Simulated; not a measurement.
# LaBr2, PBE with spin-orbit coupling: a self-consistent calculation at fixed positions

Program: an electronic-structure code (development build), plane waves with its own PAW datasets. The cell is a known structure type with other elements put in, at an estimated volume. It was generated, and needn't be a real material.

## Input

Lengths are in Å, energies in eV and positions fractional. Keys for the starting density, mixing and convergence are left out.

```yaml
crystal:
  lattice:
    - [0.0, 3.606733, 0.0]
    - [3.606733, 0.0, 0.0]
    - [1.803367, 1.803367, -6.423517]
  atoms:
    - { symbol: La, position: [0.0, 0.0, 0.0] }
    - { symbol: Br, position: [0.365, 0.365, 0.27] }
    - { symbol: Br, position: [0.635, 0.635, 0.73] }
kpoints:
  mp_grid: { grid: [5, 5, 3], shift: [0.0, 0.0, 0.5] }
magnetization:
  noncollinear: true
  spin_orbit: true
scf:
  occupations: { method: gaussian, width: 0.0744 }
hamiltonian:
  pseudopotentials: { kind: paw_fr }
  xc: pbe
basis:
  ecutwfc: 420
```

## Result

- Free energy: -11827.7316 eV per cell, -3942.5772 eV per atom (its zero depends on the PAW datasets)
- Energy extrapolated to zero smearing: -11827.7299 eV per cell
- Valence electrons: 25
- k-points at the start of the run: 24
- Spin: spinor wavefunctions, with every site's spin moment under 0.01 μB

Electrons near each atom are the smooth valence density's integral over a sphere (radii in Å: La 1.40, Br 1.40). The spheres may overlap, only waves up to 11 Å⁻¹ are summed, and the values aren't ionic charges.

| Atom | Electrons |
|---|---|
| La 1 | 8.30 |
| Br 2 | 6.16 |
| Br 3 | 6.16 |

Long-wave Fourier components of the smooth valence density, as the integral over the cell of the density times exp(-iG·r), in electrons:

| h k l | d, Å | Re | Im |
|---|---|---|---|
| 0 0 1 | 6.423 | 7.07 | 0.00 |
| 0 1 0 | 3.473 | 0.15 | 0.00 |
| 0 1 1 | 3.473 | 0.15 | 0.00 |
| 1 0 0 | 3.473 | 0.15 | 0.00 |
| 1 0 1 | 3.473 | 0.15 | 0.00 |
| 0 0 2 | 3.212 | -1.59 | 0.00 |
| 0 1 -1 | 2.759 | 7.47 | 0.00 |
| 1 0 -1 | 2.759 | 7.47 | 0.00 |
| 0 1 2 | 2.759 | 7.47 | 0.00 |
| 1 0 2 | 2.759 | 7.47 | 0.00 |
| 1 1 1 | 2.550 | 6.70 | 0.00 |
| 1 -1 0 | 2.550 | 6.70 | 0.00 |
| 1 1 0 | 2.370 | 1.98 | 0.00 |
| 1 1 2 | 2.370 | 1.98 | 0.00 |

This state isn't known to be the ground state.
